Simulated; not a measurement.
# KRh2P2, PBEsol: a self-consistent calculation at fixed positions

Program: an electronic-structure code (development build), plane waves with its own PAW datasets. The cell matches entry 7222913 of the Crystallography Open Database, at 1.019 times its volume per atom.

## Input

Lengths are in Å, energies in eV and positions fractional. Keys for the starting density, mixing and convergence are left out.

```yaml
crystal:
  lattice:
    - [0.0, 3.907989, 0.0]
    - [3.907989, 0.0, 0.0]
    - [1.953994, 1.953994, -6.533102]
  atoms:
    - { symbol: K, position: [0.0, 0.0, 0.0] }
    - { symbol: Rh, position: [0.75, 0.25, 0.5] }
    - { symbol: Rh, position: [0.25, 0.75, 0.5] }
    - { symbol: P, position: [0.36, 0.36, 0.28] }
    - { symbol: P, position: [0.64, 0.64, 0.72] }
kpoints:
  mp_grid: { grid: [5, 5, 3], shift: [0.5, 0.5, 0.5] }
magnetization:
  spin_polarized: false
scf:
  occupations: { method: fermi_dirac }
  lower_state_search: "off"
hamiltonian:
  pseudopotentials: { kind: paw }
  xc: pbesol
basis:
  ecutwfc: 420
```

## Result

- Free energy: -15676.9541 eV per cell, -3135.3908 eV per atom (its zero depends on the PAW datasets)
- Energy extrapolated to zero smearing: -15676.9284 eV per cell
- Valence electrons: 53
- k-points at the start of the run: 24
- Spin: not polarised

Electrons near each atom are the smooth valence density's integral over a sphere (radii in Å: K 1.40, Rh 1.40, P 1.39). The spheres may overlap, only waves up to 11 Å⁻¹ are summed, and the values aren't ionic charges.

| Atom | Electrons |
|---|---|
| K 1 | 7.86 |
| Rh 2 | 16.42 |
| Rh 3 | 16.42 |
| P 4 | 4.66 |
| P 5 | 4.66 |

Long-wave Fourier components of the smooth valence density, as its integral over the cell times exp(-iG·r), in electrons:

| h k l | d, Å | Re | Im |
|---|---|---|---|
| 0 0 1 | 6.533 | -24.4 | 0.00 |
| 0 1 0 | 3.744 | 2.70 | 0.00 |
| 0 1 1 | 3.744 | 2.70 | 0.00 |
| 1 0 0 | 3.744 | 2.70 | 0.00 |
| 1 0 1 | 3.744 | 2.70 | 0.00 |
| 0 0 2 | 3.267 | 24.2 | 0.00 |
| 0 1 2 | 2.909 | 7.64 | 0.00 |
| 0 1 -1 | 2.909 | 7.64 | 0.00 |
| 1 0 2 | 2.909 | 7.64 | 0.00 |
| 1 0 -1 | 2.909 | 7.64 | 0.00 |
| 1 1 1 | 2.763 | -12.3 | 0.00 |
| 1 -1 0 | 2.763 | -12.3 | 0.00 |
| 1 1 2 | 2.545 | 22.1 | 0.00 |
| 1 -1 1 | 2.545 | 22.1 | 0.00 |

This state isn't known to be the ground state.
